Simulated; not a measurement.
# Si2Sr, r2SCAN: a self-consistent calculation at fixed positions

Program: an electronic-structure code (development build), plane waves with its own PAW datasets. The cell is a known structure type with other elements put in, at an estimated volume. It was generated, and needn't be a real material.

## Input

Lengths are in Å, energies in eV and positions fractional. Keys for the starting density, mixing and convergence are left out.

```yaml
crystal:
  lattice:
    - [1.918305, 3.322596, 0.0]
    - [-1.918305, 3.322596, 0.0]
    - [0.0, 0.0, 4.413756]
  atoms:
    - { symbol: Si, position: [0.3333, 0.3334, 0.5] }
    - { symbol: Si, position: [0.6666, 0.6667, 0.5] }
    - { symbol: Sr, position: [0.0, 0.0, 0.0] }
kpoints:
  mp_grid: { grid: [5, 5, 4], shift: [0.0, 0.0, 0.0] }
magnetization:
  spin_polarized: false
scf:
  occupations: { method: gaussian, width: 0.0215 }
  lower_state_search: "off"
hamiltonian:
  pseudopotentials: { kind: paw }
  xc: r2scan
basis:
  ecutwfc: 500
```

## Result

- Free energy: -4833.8348 eV per cell, -1611.2783 eV per atom (its zero depends on the PAW datasets)
- Energy extrapolated to zero smearing: -4833.8344 eV per cell
- Valence electrons: 18
- k-points at the start of the run: 27
- Spin: not polarised

Electrons near each atom are the smooth valence density's integral over a sphere (radii in Å: Si 1.40, Sr 1.40). The spheres may overlap, only waves up to 11 Å⁻¹ are summed, and the values aren't ionic charges.

| Atom | Electrons |
|---|---|
| Si 1 | 3.91 |
| Si 2 | 3.91 |
| Sr 3 | 8.24 |

Long-wave Fourier components of the smooth valence density, as the integral over the cell of the density times exp(-iG·r), in electrons:

| h k l | d, Å | Re | Im |
|---|---|---|---|
| 0 0 1 | 4.414 | 2.16 | 0.00 |
| 0 1 0 | 3.323 | 3.75 | 0.00 |
| 1 0 0 | 3.323 | 3.75 | 0.00 |
| 1 1 0 | 3.323 | 3.75 | 0.00 |
| 0 1 1 | 2.655 | 4.67 | 0.00 |
| 0 1 -1 | 2.655 | 4.67 | 0.00 |
| 1 0 1 | 2.655 | 4.67 | 0.00 |
| 1 0 -1 | 2.655 | 4.67 | 0.00 |
| 1 1 1 | 2.655 | 4.67 | 0.00 |
| 1 1 -1 | 2.655 | 4.67 | 0.00 |
| 0 0 2 | 2.207 | 3.19 | 0.00 |
| 1 -1 0 | 1.918 | 1.93 | 0.00 |
| 1 2 0 | 1.918 | 1.93 | 0.00 |
| 2 1 0 | 1.918 | 1.93 | 0.00 |

This state isn't known to be the ground state.
